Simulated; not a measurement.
# NaNiLu2F11, r2SCAN: a self-consistent calculation at fixed positions

Program: an electronic-structure code (development build), plane waves with its own PAW datasets. The cell is a slab in vacuum. It was generated, and needn't be a real material.

## Input

Lengths are in Å, energies in eV and positions fractional. Keys for the starting density, mixing and convergence are left out.

```yaml
crystal:
  lattice:
    - [7.773098, 0.0, 0.0]
    - [2.026997, -10.925093, 0.0]
    - [0.0, 0.0, 14.509569]
  atoms:
    - { symbol: Na, position: [0.025752, 0.024867, 0.019224] }
    - { symbol: Ni, position: [0.51805, 0.040638, 0.007349] }
    - { symbol: Lu, position: [0.857606, 0.749212, 0.103452] }
    - { symbol: Lu, position: [0.307068, 0.743057, 0.097219] }
    - { symbol: F, position: [0.595266, 0.747044, 0.096196] }
    - { symbol: F, position: [0.071033, 0.853581, 0.079313] }
    - { symbol: F, position: [0.107586, 0.649091, 0.13109] }
    - { symbol: F, position: [0.497393, 0.093847, 0.143348] }
    - { symbol: F, position: [0.693389, 0.391576, 0.06193] }
    - { symbol: F, position: [0.033584, 0.117843, 0.156598] }
    - { symbol: F, position: [0.156235, 0.396035, 0.043893] }
    - { symbol: F, position: [0.745588, 0.912981, 0.053541] }
    - { symbol: F, position: [0.35034, 0.921801, 0.051851] }
    - { symbol: F, position: [0.441861, 0.57046, 0.146746] }
    - { symbol: F, position: [0.804218, 0.584122, 0.161427] }
kpoints:
  mp_grid: { grid: [3, 2, 1], shift: [0.5, 0.5, 0.0] }
magnetization:
  spin_polarized: false
scf:
  occupations: { method: fermi_dirac, width: 0.0637 }
  lower_state_search: "off"
hamiltonian:
  pseudopotentials: { kind: paw }
  xc: r2scan
basis:
  ecutwfc: 500
```

## Result

- Free energy: -45724.8257 eV per cell, -3048.3217 eV per atom (its zero depends on the PAW datasets)
- Energy extrapolated to zero smearing: -45724.5605 eV per cell
- Valence electrons: 154
- k-points at the start of the run: 3
- Spin: not polarised

Electrons near each atom are the smooth valence density's integral over a sphere (radii in Å: Na 1.40, Ni 1.38, Lu 1.40, F 0.96). The spheres may overlap, only waves up to 11 Å⁻¹ are summed, and the values aren't ionic charges.

| Atom | Electrons |
|---|---|
| Na 1 | 8.31 |
| Ni 2 | 16.83 |
| Lu 3 | 23.16 |
| Lu 4 | 23.02 |
| F 5 | 6.79 |
| F 6 | 6.84 |
| F 7 | 6.79 |
| F 8 | 6.54 |
| F 9 | 6.39 |
| F 10 | 6.52 |
| F 11 | 6.42 |
| F 12 | 6.77 |
| F 13 | 6.72 |
| F 14 | 6.63 |
| F 15 | 6.63 |

Long-wave Fourier components of the smooth valence density, as its integral over the cell times exp(-iG·r), in electrons:

| h k l | d, Å | Re | Im |
|---|---|---|---|
| 0 0 1 | 14.510 | 124 | -75.5 |
| 0 1 0 | 10.925 | 23.3 | 55.4 |
| 0 1 1 | 8.728 | 60.0 | 44.0 |
| 0 1 -1 | 8.728 | -10.3 | 42.2 |
| 1 0 0 | 7.643 | -3.60 | -1.80 |
| 0 0 2 | 7.255 | 56.2 | -109 |
| 1 1 0 | 6.880 | -6.93 | 5.32 |
| 1 0 1 | 6.762 | -5.44 | -5.89 |
| 1 0 -1 | 6.762 | -4.94 | 1.37 |
| 1 1 1 | 6.216 | -6.44 | 4.28 |
| 1 1 -1 | 6.216 | -7.73 | 7.27 |
| 0 1 2 | 6.044 | 81.8 | 10.7 |
| 0 1 -2 | 6.044 | -26.6 | 13.8 |
| 1 -1 0 | 5.786 | -10.5 | -9.11 |

This state isn't known to be the ground state.
